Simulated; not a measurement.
# Ir2CaO6Ag3, a composed functional: a self-consistent calculation at fixed positions

Program: an electronic-structure code (development build), plane waves with its own PAW datasets. The cell is a known structure type with other elements put in, at an estimated volume. It was generated, and needn't be a real material.

## Input

Lengths are in Å, energies in eV and positions fractional. Keys for the starting density, mixing and convergence are left out.

```yaml
crystal:
  lattice:
    - [2.72189985, 4.71100197, 0.0]
    - [2.72189985, -4.71100197, 0.0]
    - [1.85303523, 0.0, -6.4347462]
  atoms:
    - { symbol: Ir, position: [0.3339, 0.6661, 0.0] }
    - { symbol: Ir, position: [0.6661, 0.3339, 0.0] }
    - { symbol: Ca, position: [0.0, 0.0, 0.0] }
    - { symbol: O, position: [0.405, 0.405, 0.81] }
    - { symbol: O, position: [0.595, 0.595, 0.19] }
    - { symbol: O, position: [0.727, 0.063, 0.834] }
    - { symbol: O, position: [0.937, 0.273, 0.166] }
    - { symbol: O, position: [0.273, 0.937, 0.166] }
    - { symbol: O, position: [0.063, 0.727, 0.834] }
    - { symbol: Ag, position: [0.832, 0.168, 0.5] }
    - { symbol: Ag, position: [0.168, 0.832, 0.5] }
    - { symbol: Ag, position: [0.5, 0.5, 0.5] }
kpoints:
  mp_grid: { grid: [4, 4, 3], shift: [0.0, 0.0, 0.0] }
magnetization:
  spin_polarized: false
scf:
  occupations: { method: fermi_dirac }
  lower_state_search: "off"
hamiltonian:
  pseudopotentials: { kind: paw }
  xc: { exchange: r2scan, correlation: pbesol }
basis:
  ecutwfc: 500
```

## Result

- Free energy: -52001.3997 eV per cell, -4333.4500 eV per atom (its zero depends on the PAW datasets)
- Energy extrapolated to zero smearing: -52001.3031 eV per cell
- Valence electrons: 137
- k-points at the start of the run: 17
- Spin: not polarised

Electrons near each atom are the smooth valence density's integral over a sphere (radii in Å: Ir 1.40, Ca 1.40, O 0.95, Ag 1.40). The spheres may overlap, only waves up to 11 Å⁻¹ are summed, and the values aren't ionic charges.

| Atom | Electrons |
|---|---|
| Ir 1 | 15.92 |
| Ir 2 | 15.92 |
| Ca 3 | 9.25 |
| O 4 | 5.70 |
| O 5 | 5.70 |
| O 6 | 5.71 |
| O 7 | 5.71 |
| O 8 | 5.71 |
| O 9 | 5.71 |
| Ag 10 | 17.99 |
| Ag 11 | 17.99 |
| Ag 12 | 18.24 |

Long-wave Fourier components of the smooth valence density, as its integral over the cell times exp(-iG·r), in electrons:

| h k l | d, Å | Re | Im |
|---|---|---|---|
| 0 0 1 | 6.435 | 2.35 | 0.00 |
| 1 -1 0 | 4.711 | -6.27 | 0.00 |
| 0 1 0 | 4.574 | -6.41 | 0.00 |
| 1 0 0 | 4.574 | -6.41 | 0.00 |
| 0 1 1 | 4.244 | -4.31 | 0.00 |
| 1 0 1 | 4.244 | -4.31 | 0.00 |
| 1 -1 1 | 3.801 | -5.93 | 0.00 |
| 1 -1 -1 | 3.801 | -5.93 | 0.00 |
| 0 1 -1 | 3.363 | -3.60 | 0.00 |
| 1 0 -1 | 3.363 | -3.60 | 0.00 |
| 0 0 2 | 3.217 | 50.7 | 0.00 |
| 0 1 2 | 2.994 | -3.57 | 0.00 |
| 1 0 2 | 2.994 | -3.57 | 0.00 |
| 1 1 1 | 2.697 | -29.7 | 0.00 |

This state isn't known to be the ground state.
